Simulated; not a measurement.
# ZrRh2Ge2, a composed functional: a self-consistent calculation at fixed positions

Program: an electronic-structure code (development build), plane waves with its own PAW datasets. The cell is a known structure type with other elements put in, then strained and with its atoms displaced. It was generated, and needn't be a real material.

## Input

Lengths are in Å, energies in eV and positions fractional. Keys for the starting density, mixing and convergence are left out.

```yaml
crystal:
  lattice:
    - [-0.051079, 4.039868, -0.070101]
    - [3.856703, -0.051079, 0.01588]
    - [1.883018, 2.081774, -4.85253]
  atoms:
    - { symbol: Zr, position: [0.990867, 0.041358, 0.993564] }
    - { symbol: Rh, position: [0.681305, 0.250838, 0.517506] }
    - { symbol: Rh, position: [0.265341, 0.744953, 0.486639] }
    - { symbol: Ge, position: [0.382339, 0.364786, 0.260244] }
    - { symbol: Ge, position: [0.62407, 0.571836, 0.788801] }
kpoints:
  mp_grid: { grid: [5, 5, 4], shift: [0.5, 0.0, 0.5] }
magnetization:
  spin_polarized: false
scf:
  occupations: { method: fermi_dirac }
  lower_state_search: "off"
hamiltonian:
  pseudopotentials: { kind: paw }
  xc:
    exchange: { pbe: { weight: 1.0, kappa: 1.013, mu: 0.2328 } }
    correlation: pbe
basis:
  ecutwfc: 420
```

## Result

- Free energy: -25635.6521 eV per cell, -5127.1304 eV per atom (its zero depends on the PAW datasets)
- Energy extrapolated to zero smearing: -25635.6086 eV per cell
- Valence electrons: 74
- k-points at the start of the run: 50
- Spin: not polarised

Electrons near each atom are the smooth valence density's integral over a sphere (radii in Å: Zr 1.40, Rh 1.40, Ge 1.40). The spheres may overlap, only waves up to 11 Å⁻¹ are summed, and the values aren't ionic charges.

| Atom | Electrons |
|---|---|
| Zr 1 | 9.99 |
| Rh 2 | 16.94 |
| Rh 3 | 16.90 |
| Ge 4 | 14.26 |
| Ge 5 | 13.83 |

Long-wave Fourier components of the smooth valence density, as its integral over the cell times exp(-iG·r), in electrons:

| h k l | d, Å | Re | Im |
|---|---|---|---|
| 0 0 1 | 4.823 | -17.1 | 0.39 |
| 1 0 1 | 3.772 | -4.53 | 4.20 |
| 1 0 0 | 3.678 | -14.8 | -0.36 |
| 0 1 0 | 3.590 | -10.2 | -5.20 |
| 0 1 1 | 3.571 | -4.55 | -2.22 |
| 1 -1 0 | 2.825 | 3.95 | -5.39 |
| 1 1 1 | 2.753 | 4.13 | -3.72 |
| 1 0 2 | 2.559 | 13.3 | -2.84 |
| 0 1 -1 | 2.479 | 11.5 | 1.76 |
| 1 0 -1 | 2.473 | 21.2 | 2.63 |
| 1 -1 1 | 2.470 | 24.6 | 2.86 |
| 0 1 2 | 2.460 | 12.1 | -2.02 |
| 0 0 2 | 2.412 | 5.38 | 5.00 |
| 1 1 2 | 2.410 | 21.6 | 2.10 |

This state isn't known to be the ground state.
